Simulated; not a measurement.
# SC, a composed functional: a self-consistent calculation at fixed positions

Program: an electronic-structure code (development build), plane waves with its own PAW datasets. The system is an isolated atom, molecule or cluster in a periodic box.

## Input

Lengths are in Å, energies in eV and positions fractional. Keys for the starting density, mixing and convergence are left out.

```yaml
crystal:
  lattice:
    - [10.070892, 0.0, 0.0]
    - [0.0, 10.829733, 0.0]
    - [0.0, 0.0, 12.248391]
  atoms:
    - { symbol: S, position: [0.526416764, 0.558631479, 0.414412223], spin: 2.0 }
    - { symbol: C, position: [0.473583236, 0.441368521, 0.585587777] }
kpoints:
  mp_grid: { grid: [1, 1, 1], shift: [0, 0, 0] }
magnetization:
  spin_polarized: true
scf:
  occupations: { method: fermi_dirac }
hamiltonian:
  pseudopotentials: { kind: paw }
  xc:
    exchange: pbe
    correlation: pbe
    exx: { coeff: 0.115, omega: 0.246 }
basis:
  ecutwfc: 420
```

## Result

- Free energy: -1144.3833 eV per cell, -572.1917 eV per atom (its zero depends on the PAW datasets)
- Valence electrons: 10
- k-points at the start of the run: 1
- Spin: collinear
- Total spin moment of the cell: about 0.0 μB

Electrons near each atom are the smooth valence density's integral over a sphere (radii in Å: S 1.32, C 1.06). The spheres may overlap, only waves up to 11 Å⁻¹ are summed, and the values aren't ionic charges. The spin moments are the program's own, from other spheres that don't overlap.

| Atom | Electrons | Spin moment, μB |
|---|---|---|
| S 1 | 4.73 | 1.04 |
| C 2 | 2.86 | -1.14 |

Long-wave Fourier components of the smooth valence density, as its integral over the cell times exp(-iG·r), in electrons:

| h k l | d, Å | Re | Im |
|---|---|---|---|
| 0 0 1 | 12.248 | -8.18 | -0.93 |
| 0 1 0 | 10.830 | -8.76 | 0.64 |
| 1 0 0 | 10.071 | -9.16 | 0.29 |
| 0 1 1 | 8.113 | 8.80 | 0.28 |
| 0 1 -1 | 8.113 | 5.55 | -1.29 |
| 1 0 1 | 7.779 | 8.24 | 0.59 |
| 1 0 -1 | 7.779 | 6.76 | -1.05 |
| 1 1 0 | 7.375 | 7.51 | -0.81 |
| 1 -1 0 | 7.375 | 8.54 | 0.32 |
| 1 1 1 | 6.318 | -8.30 | -0.01 |
| 1 1 -1 | 6.318 | -4.02 | 1.27 |
| 1 -1 1 | 6.318 | -6.15 | -0.98 |
| 1 -1 -1 | 6.318 | -7.84 | 0.48 |
| 0 0 2 | 6.124 | 3.95 | 1.25 |

This state isn't known to be the ground state.
